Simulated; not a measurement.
# Sc2Ga2Ni4, PBE with spin-orbit coupling: a self-consistent calculation at fixed positions

Program: an electronic-structure code (development build), plane waves with its own PAW datasets. The cell matches entry 1523490 of the Crystallography Open Database, at 0.995 times its volume per atom.

## Input

Lengths are in Å, energies in eV and positions fractional. Keys for the starting density, mixing and convergence are left out.

```yaml
crystal:
  lattice:
    - [3.007543, 3.007543, 6.015086]
    - [-3.007543, 3.007543, 0.0]
    - [3.007543, 3.007543, 0.0]
  atoms:
    - { symbol: Sc, position: [0.0, 0.5, 0.5] }
    - { symbol: Sc, position: [0.5, 0.0, 0.5] }
    - { symbol: Ga, position: [0.0, 0.0, 0.0] }
    - { symbol: Ga, position: [0.5, 0.5, 0.0] }
    - { symbol: Ni, position: [0.25, 0.0, 0.25], spin: 2, spin_axis: [0.70711, 0.70711, 0.0] }
    - { symbol: Ni, position: [0.75, 0.5, 0.25], spin: 2, spin_axis: [0.70711, 0.70711, 0.0] }
    - { symbol: Ni, position: [0.25, 0.5, 0.75], spin: 2, spin_axis: [0.70711, 0.70711, 0.0] }
    - { symbol: Ni, position: [0.75, 0.0, 0.75], spin: 2, spin_axis: [0.70711, 0.70711, 0.0] }
kpoints:
  mp_grid: { grid: [3, 4, 5], shift: [0.5, 0.5, 0.0] }
magnetization:
  noncollinear: true
  spin_orbit: true
scf:
  occupations: { method: fermi_dirac }
hamiltonian:
  pseudopotentials: { kind: paw_fr }
  xc: pbe
basis:
  ecutwfc: 420
```

## Result

- Free energy: -35202.6517 eV per cell, -4400.3315 eV per atom (its zero depends on the PAW datasets)
- Energy extrapolated to zero smearing: -35202.5698 eV per cell
- Valence electrons: 120
- k-points at the start of the run: 16
- Spin: spinor wavefunctions, with every site's spin moment under 0.01 μB

Electrons near each atom are the smooth valence density's integral over a sphere (radii in Å: Sc 1.40, Ga 1.40, Ni 1.38). The spheres may overlap, only waves up to 11 Å⁻¹ are summed, and the values aren't ionic charges.

| Atom | Electrons |
|---|---|
| Sc 1 | 9.95 |
| Sc 2 | 9.95 |
| Ga 3 | 12.39 |
| Ga 4 | 12.39 |
| Ni 5 | 17.80 |
| Ni 6 | 17.80 |
| Ni 7 | 17.80 |
| Ni 8 | 17.80 |

Long-wave Fourier components of the smooth valence density, as its integral over the cell times exp(-iG·r), in electrons:

| h k l | d, Å | Re | Im |
|---|---|---|---|
| 0 0 1 | 3.473 | 5.33 | 0.00 |
| 1 1 0 | 3.473 | 5.34 | 0.00 |
| 1 -1 0 | 3.473 | 5.34 | 0.00 |
| 2 0 1 | 3.473 | 5.34 | 0.00 |
| 1 1 1 | 3.007 | -23.7 | 0.00 |
| 1 -1 1 | 3.007 | -23.7 | 0.00 |
| 2 0 0 | 3.007 | -23.7 | 0.00 |
| 0 2 0 | 2.127 | 67.2 | 0.00 |
| 1 1 -1 | 2.127 | 67.2 | 0.00 |
| 1 -1 -1 | 2.127 | 67.2 | 0.00 |
| 2 0 2 | 2.127 | 67.2 | 0.00 |
| 3 1 1 | 2.127 | 67.2 | 0.00 |
| 3 -1 1 | 2.127 | 67.2 | 0.00 |
| 0 2 1 | 1.814 | 5.74 | 0.00 |

This state isn't known to be the ground state.
